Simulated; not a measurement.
# Li4Co2In2S8, a composed functional: a self-consistent calculation at fixed positions

Program: an electronic-structure code (development build), plane waves with its own PAW datasets. The cell is a known structure type with other elements put in, at an estimated volume. It was generated, and needn't be a real material.

## Input

Lengths are in Å, energies in eV and positions fractional. Keys for the starting density, mixing and convergence are left out.

```yaml
crystal:
  lattice:
    - [6.437314, 0.0, 0.0]
    - [0.0, 6.818081, 0.0]
    - [0.001685, 0.0, 8.058212]
  atoms:
    - { symbol: Li, position: [0.296, 0.1626, 0.447] }
    - { symbol: Li, position: [0.796, 0.8374, 0.947] }
    - { symbol: Li, position: [0.308, 0.66, 0.207] }
    - { symbol: Li, position: [0.808, 0.34, 0.707] }
    - { symbol: Co, position: [0.7995, 0.32729, 0.2065] }
    - { symbol: Co, position: [0.2995, 0.67271, 0.7065] }
    - { symbol: In, position: [0.29901, 0.17253, 0.95221] }
    - { symbol: In, position: [0.79901, 0.82747, 0.45221] }
    - { symbol: S, position: [0.4287, 0.3297, 0.1985] }
    - { symbol: S, position: [0.9287, 0.6703, 0.6985] }
    - { symbol: S, position: [0.9231, 0.183, 0.9564] }
    - { symbol: S, position: [0.4231, 0.817, 0.4564] }
    - { symbol: S, position: [0.4177, 0.837, 0.9502] }
    - { symbol: S, position: [0.9177, 0.163, 0.4502] }
    - { symbol: S, position: [0.424, 0.342, 0.7082] }
    - { symbol: S, position: [0.924, 0.658, 0.2082] }
kpoints:
  mp_grid: { grid: [3, 3, 3], shift: [0.5, 0.0, 0.0] }
magnetization:
  spin_polarized: false
scf:
  occupations: { method: fermi_dirac, width: 0.054 }
  lower_state_search: "off"
hamiltonian:
  pseudopotentials: { kind: paw }
  xc: { exchange: { pbe: 0.81, b88: 0.19 }, correlation: lda }
basis:
  ecutwfc: 420
```

## Result

- Free energy: -29824.6496 eV per cell, -1864.0406 eV per atom (its zero depends on the PAW datasets)
- Energy extrapolated to zero smearing: -29824.5156 eV per cell
- Valence electrons: 120
- k-points at the start of the run: 10
- Spin: not polarised

Electrons near each atom are the smooth valence density's integral over a sphere (radii in Å: Li 1.40, Co 1.39, In 1.40, S 1.32). The spheres may overlap, only waves up to 11 Å⁻¹ are summed, and the values aren't ionic charges.

| Atom | Electrons |
|---|---|
| Li 1 | 2.74 |
| Li 2 | 2.74 |
| Li 3 | 2.84 |
| Li 4 | 2.84 |
| Co 5 | 16.29 |
| Co 6 | 16.29 |
| In 7 | 11.65 |
| In 8 | 11.65 |
| S 9 | 5.38 |
| S 10 | 5.38 |
| S 11 | 5.37 |
| S 12 | 5.37 |
| S 13 | 5.36 |
| S 14 | 5.36 |
| S 15 | 5.34 |
| S 16 | 5.34 |

Long-wave Fourier components of the smooth valence density, as its integral over the cell times exp(-iG·r), in electrons:

| h k l | d, Å | Re | Im |
|---|---|---|---|
| 0 1 0 | 6.818 | -5.27 | 0.00 |
| 0 1 1 | 5.205 | -18.0 | -21.0 |
| 0 1 -1 | 5.205 | 18.0 | -21.0 |
| 1 0 1 | 5.030 | 25.1 | -17.2 |
| 1 0 -1 | 5.029 | -30.9 | 0.59 |
| 1 1 0 | 4.681 | 8.57 | -3.02 |
| 1 -1 0 | 4.681 | -8.57 | 3.02 |
| 1 1 1 | 4.048 | -11.6 | -6.54 |
| 1 -1 1 | 4.048 | -11.6 | -6.54 |
| 1 1 -1 | 4.047 | 5.14 | -11.8 |
| 1 -1 -1 | 4.047 | 5.14 | -11.8 |
| 0 0 2 | 4.029 | -9.11 | -3.72 |
| 0 1 2 | 3.469 | 31.5 | 20.5 |
| 0 1 -2 | 3.469 | 31.5 | -20.5 |

This state isn't known to be the ground state.
